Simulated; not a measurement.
# Al2As2, a composed functional: a self-consistent calculation at fixed positions

Program: an electronic-structure code (development build), plane waves with its own PAW datasets. The cell is a slab in vacuum. It was generated, and needn't be a real material.

## Input

Lengths are in Å, energies in eV and positions fractional. Keys for the starting density, mixing and convergence are left out.

```yaml
crystal:
  lattice:
    - [3.949792, 0.0, 0.0]
    - [1.996919, 3.248905, 0.0]
    - [0.0, 0.0, 20.80796945]
  atoms:
    - { symbol: Al, position: [0.157079, 0.137461, 0.40849733] }
    - { symbol: Al, position: [0.540612, 0.420871, 0.55384434] }
    - { symbol: As, position: [0.493867, 0.437773, 0.44029284] }
    - { symbol: As, position: [0.898962, 0.728088, 0.59150267] }
kpoints:
  mp_grid: { grid: [5, 6, 1], shift: [0.5, 0.0, 0.0] }
magnetization:
  spin_polarized: false
scf:
  occupations: { method: fermi_dirac }
  lower_state_search: "off"
hamiltonian:
  pseudopotentials: { kind: paw }
  xc: { exchange: rpbe, correlation: lda }
efield:
  axis: 3
  dipole_correction: true
  amplitude: -0.17
basis:
  ecutwfc: 420
```

## Result

- Free energy: -10905.3077 eV per cell, -2726.3269 eV per atom (its zero depends on the PAW datasets)
- Energy extrapolated to zero smearing: -10905.2911 eV per cell
- Valence electrons: 36
- k-points at the start of the run: 16
- Spin: not polarised

Electrons near each atom are the smooth valence density's integral over a sphere (radii in Å: Al 1.40, As 1.40). The spheres may overlap, only waves up to 11 Å⁻¹ are summed, and the values aren't ionic charges.

| Atom | Electrons |
|---|---|
| Al 1 | 2.33 |
| Al 2 | 2.47 |
| As 3 | 14.56 |
| As 4 | 14.33 |

Long-wave Fourier components of the smooth valence density, as its integral over the cell times exp(-iG·r), in electrons:

| h k l | d, Å | Re | Im |
|---|---|---|---|
| 0 0 1 | 20.808 | -31.4 | 2.09 |
| 0 0 2 | 10.404 | 19.5 | -2.67 |
| 0 0 3 | 6.936 | -4.64 | 0.92 |
| 0 0 4 | 5.202 | -8.47 | 2.84 |
| 0 0 5 | 4.162 | 16.6 | -7.34 |
| 0 0 6 | 3.468 | -18.8 | 10.8 |
| 1 1 0 | 3.385 | 2.90 | 11.9 |
| 1 0 0 | 3.365 | -2.48 | 5.67 |
| 1 1 1 | 3.341 | -6.35 | -17.8 |
| 1 1 -1 | 3.341 | -0.38 | -2.94 |
| 1 0 1 | 3.322 | -0.90 | 3.58 |
| 1 0 -1 | 3.322 | 7.10 | -13.0 |
| 0 1 0 | 3.249 | -11.5 | 5.71 |
| 1 1 2 | 3.219 | 9.01 | 19.1 |

This state isn't known to be the ground state.
